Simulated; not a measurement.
# LaRh3Si2, r2SCAN: a self-consistent calculation at fixed positions

Program: an electronic-structure code (development build), plane waves with its own PAW datasets. The cell is disordered. It was generated, and needn't be a real material.

## Input

Lengths are in Å, energies in eV and positions fractional. Keys for the starting density, mixing and convergence are left out.

```yaml
crystal:
  lattice:
    - [4.680384, -0.021879, -0.76619]
    - [-0.314907, 4.267479, -0.612492]
    - [0.038633, 0.35915, 5.206033]
  atoms:
    - { symbol: La, position: [0.467293, 0.611575, 0.115601] }
    - { symbol: Rh, position: [0.673907, 0.730918, 0.655398] }
    - { symbol: Rh, position: [0.111586, 0.867628, 0.459427] }
    - { symbol: Rh, position: [0.032241, 0.135233, 0.895875] }
    - { symbol: Si, position: [0.846595, 0.30496, 0.443354] }
    - { symbol: Si, position: [0.493016, 0.218852, 0.685306] }
kpoints:
  mp_grid: { grid: [4, 4, 4], shift: [0.0, 0.0, 0.5] }
magnetization:
  spin_polarized: false
scf:
  occupations: { method: fermi_dirac }
  lower_state_search: "off"
hamiltonian:
  pseudopotentials: { kind: paw }
  xc: r2scan
basis:
  ecutwfc: 500
```

## Result

- Free energy: -26789.8979 eV per cell, -4464.9830 eV per atom (its zero depends on the PAW datasets)
- Energy extrapolated to zero smearing: -26789.8260 eV per cell
- Valence electrons: 70
- k-points at the start of the run: 32
- Spin: not polarised

Electrons near each atom are the smooth valence density's integral over a sphere (radii in Å: La 1.40, Rh 1.40, Si 1.40). The spheres may overlap, only waves up to 11 Å⁻¹ are summed, and the values aren't ionic charges.

| Atom | Electrons |
|---|---|
| La 1 | 8.44 |
| Rh 2 | 16.86 |
| Rh 3 | 16.57 |
| Rh 4 | 16.37 |
| Si 5 | 3.84 |
| Si 6 | 4.00 |

Long-wave Fourier components of the smooth valence density, as its integral over the cell times exp(-iG·r), in electrons:

| h k l | d, Å | Re | Im |
|---|---|---|---|
| 0 0 1 | 5.138 | -8.44 | 13.6 |
| 1 0 0 | 4.676 | 10.0 | 0.98 |
| 0 1 0 | 4.301 | 11.1 | 13.2 |
| 1 0 -1 | 3.769 | 9.32 | -4.50 |
| 0 1 -1 | 3.442 | -4.09 | -22.5 |
| 1 -1 0 | 3.275 | 21.8 | 2.05 |
| 1 0 1 | 3.214 | -8.97 | -0.34 |
| 0 1 1 | 3.171 | -2.33 | -13.3 |
| 1 1 0 | 3.067 | 11.3 | -16.2 |
| 1 1 -1 | 2.846 | -7.44 | 3.01 |
| 1 -1 -1 | 2.824 | 9.71 | 3.51 |
| 1 -1 1 | 2.704 | -3.54 | 25.3 |
| 0 0 2 | 2.569 | 7.37 | 2.08 |
| 1 1 1 | 2.462 | 8.22 | -12.4 |

This state isn't known to be the ground state.
